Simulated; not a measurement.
# F2Cr, ωPBEh: a self-consistent calculation at fixed positions

Program: an electronic-structure code (development build), plane waves with its own PAW datasets. The system is an isolated atom, molecule or cluster in a periodic box.

## Input

Lengths are in Å, energies in eV and positions fractional. Keys for the starting density, mixing and convergence are left out.

```yaml
crystal:
  lattice:
    - [16.427655, 0.0, 0.0]
    - [0.0, 16.427655, 0.0]
    - [0.0, 0.0, 16.427655]
  atoms:
    - { symbol: F, position: [0.5, 0.5, 0.5] }
    - { symbol: Cr, position: [0.5, 0.417628687, 0.431081746], spin: 3 }
    - { symbol: F, position: [0.5, 0.335257374, 0.5] }
kpoints:
  mp_grid: { grid: [1, 1, 1], shift: [0, 0, 0] }
magnetization:
  spin_polarized: true
scf:
  occupations: { method: cold, width: 0.0281 }
hamiltonian:
  pseudopotentials: { kind: paw }
  xc: wpbeh
basis:
  ecutwfc: 420
```

## Result

- Free energy: -4993.8683 eV per cell, -1664.6228 eV per atom (its zero depends on the PAW datasets)
- Valence electrons: 28
- k-points at the start of the run: 1
- Spin: collinear
- Total spin moment of the cell: about 4.0 μB

Electrons near each atom are the smooth valence density's integral over a sphere (radii in Å: F 0.96, Cr 1.40). The spheres may overlap, only waves up to 11 Å⁻¹ are summed, and the values aren't ionic charges. The spin moments are the program's own, from other spheres that don't overlap.

| Atom | Electrons | Spin moment, μB |
|---|---|---|
| F 1 | 6.74 | 0.01 |
| Cr 2 | 13.81 | 2.69 |
| F 3 | 6.74 | 0.01 |

Long-wave Fourier components of the smooth valence density, as its integral over the cell times exp(-iG·r), in electrons:

| h k l | d, Å | Re | Im |
|---|---|---|---|
| 0 0 1 | 16.428 | -26.5 | -5.41 |
| 0 1 0 | 16.428 | -22.4 | -12.7 |
| 1 0 0 | 16.428 | -27.7 | 0.00 |
| 0 1 1 | 11.616 | 18.4 | 16.6 |
| 0 1 -1 | 11.616 | 23.7 | 7.36 |
| 1 0 1 | 11.616 | 26.2 | 5.34 |
| 1 0 -1 | 11.616 | 26.2 | -5.34 |
| 1 1 0 | 11.616 | 22.1 | 12.6 |
| 1 -1 0 | 11.616 | 22.1 | -12.6 |
| 1 1 1 | 9.485 | -18.2 | -16.4 |
| 1 1 -1 | 9.485 | -23.4 | -7.28 |
| 1 -1 1 | 9.485 | -23.4 | 7.28 |
| 1 -1 -1 | 9.485 | -18.2 | 16.4 |
| 0 0 2 | 8.214 | 22.4 | 9.46 |

This state isn't known to be the ground state.
